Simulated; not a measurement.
# Zn3Mo, PBEsol with spin-orbit coupling: a self-consistent calculation at fixed positions

Program: an electronic-structure code (development build), plane waves with its own PAW datasets. The cell is a known structure type with other elements put in, at an estimated volume. It was generated, and needn't be a real material.

## Input

Lengths are in Å, energies in eV and positions fractional. Keys for the starting density, mixing and convergence are left out.

```yaml
crystal:
  lattice:
    - [4.011218, 0.0, 0.0]
    - [0.0, 4.011218, 0.0]
    - [0.0, 0.0, 4.011218]
  atoms:
    - { symbol: Zn, position: [0.0, 0.5, 0.5] }
    - { symbol: Zn, position: [0.5, 0.0, 0.5] }
    - { symbol: Zn, position: [0.5, 0.5, 0.0] }
    - { symbol: Mo, position: [0.0, 0.0, 0.0] }
kpoints:
  mp_grid: { grid: [5, 5, 5], shift: [0.0, 0.0, 0.0] }
magnetization:
  noncollinear: true
  spin_orbit: true
scf:
  occupations: { method: fermi_dirac }
hamiltonian:
  pseudopotentials: { kind: paw_fr }
  xc: pbesol
basis:
  ecutwfc: 420
```

## Result

- Free energy: -14741.1958 eV per cell, -3685.2989 eV per atom (its zero depends on the PAW datasets)
- Energy extrapolated to zero smearing: -14741.1776 eV per cell
- Valence electrons: 50
- k-points at the start of the run: 10
- Spin: spinor wavefunctions, with every site's spin moment under 0.01 μB

Electrons near each atom are the smooth valence density's integral over a sphere (radii in Å: Zn 1.40, Mo 1.40). The spheres may overlap, only waves up to 11 Å⁻¹ are summed, and the values aren't ionic charges.

| Atom | Electrons |
|---|---|
| Zn 1 | 11.24 |
| Zn 2 | 11.24 |
| Zn 3 | 11.24 |
| Mo 4 | 12.33 |

Long-wave Fourier components of the smooth valence density, as its integral over the cell times exp(-iG·r), in electrons:

| h k l | d, Å | Re | Im |
|---|---|---|---|
| 0 0 1 | 4.011 | 0.21 | 0.00 |
| 0 1 0 | 4.011 | 0.21 | 0.00 |
| 1 0 0 | 4.011 | 0.21 | 0.00 |
| 0 1 1 | 2.836 | -1.01 | 0.00 |
| 0 1 -1 | 2.836 | -1.01 | 0.00 |
| 1 0 1 | 2.836 | -1.01 | 0.00 |
| 1 0 -1 | 2.836 | -1.01 | 0.00 |
| 1 1 0 | 2.836 | -1.01 | 0.00 |
| 1 -1 0 | 2.836 | -1.01 | 0.00 |
| 1 1 1 | 2.316 | 26.8 | 0.00 |
| 1 1 -1 | 2.316 | 26.8 | 0.00 |
| 1 -1 1 | 2.316 | 26.8 | 0.00 |
| 1 -1 -1 | 2.316 | 26.8 | 0.00 |
| 0 0 2 | 2.006 | 23.4 | 0.00 |

This state isn't known to be the ground state.
